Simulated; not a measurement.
# Pt3Os, PBE: a self-consistent calculation at fixed positions

Program: an electronic-structure code (development build), plane waves with its own PAW datasets. The cell is a crystal's, with a point defect. It was generated, and needn't be a real material.

## Input

Lengths are in Å, energies in eV and positions fractional. Keys for the starting density, mixing and convergence are left out.

```yaml
crystal:
  lattice:
    - [3.609353, 0.039557, 0.015419]
    - [0.039557, 3.703394, 0.028919]
    - [0.015419, 0.028919, 3.637076]
  atoms:
    - { symbol: Pt, position: [0.022139, 0.458052, 0.480629] }
    - { symbol: Pt, position: [0.529008, 0.008731, 0.567869] }
    - { symbol: Pt, position: [0.501414, 0.510472, 0.99583] }
    - { symbol: Os, position: [0.026759, 0.965415, 0.993007] }
kpoints:
  mp_grid: { grid: [5, 5, 5], shift: [0.0, 0.5, 0.0] }
magnetization:
  spin_polarized: false
scf:
  occupations: { method: fermi_dirac }
  lower_state_search: "off"
hamiltonian:
  pseudopotentials: { kind: paw }
  xc: pbe
basis:
  ecutwfc: 420
```

## Result

- Free energy: -48947.5544 eV per cell, -12236.8886 eV per atom (its zero depends on the PAW datasets)
- Energy extrapolated to zero smearing: -48947.4883 eV per cell
- Valence electrons: 70
- k-points at the start of the run: 63
- Spin: not polarised

Electrons near each atom are the smooth valence density's integral over a sphere (radii in Å: Pt 1.40, Os 1.40). The spheres may overlap, only waves up to 11 Å⁻¹ are summed, and the values aren't ionic charges.

| Atom | Electrons |
|---|---|
| Pt 1 | 17.96 |
| Pt 2 | 18.12 |
| Pt 3 | 18.06 |
| Os 4 | 15.83 |

Long-wave Fourier components of the smooth valence density, as its integral over the cell times exp(-iG·r), in electrons:

| h k l | d, Å | Re | Im |
|---|---|---|---|
| 0 1 0 | 3.702 | -1.64 | -0.82 |
| 0 0 1 | 3.637 | -0.62 | 4.49 |
| 1 0 0 | 3.609 | -1.87 | -1.16 |
| 0 1 1 | 2.615 | -1.48 | 10.3 |
| 1 1 0 | 2.612 | -1.31 | 0.72 |
| 0 1 -1 | 2.574 | -1.13 | 0.11 |
| 1 0 1 | 2.572 | -3.33 | -6.24 |
| 1 -1 0 | 2.557 | -1.36 | 2.44 |
| 1 0 -1 | 2.551 | -1.73 | 3.30 |
| 1 1 1 | 2.139 | 25.3 | -2.46 |
| 1 1 -1 | 2.105 | 26.3 | 0.66 |
| 1 -1 -1 | 2.096 | 24.5 | -3.52 |
| 1 -1 1 | 2.087 | 24.4 | -6.78 |
| 0 2 0 | 1.851 | 19.7 | 3.29 |

This state isn't known to be the ground state.
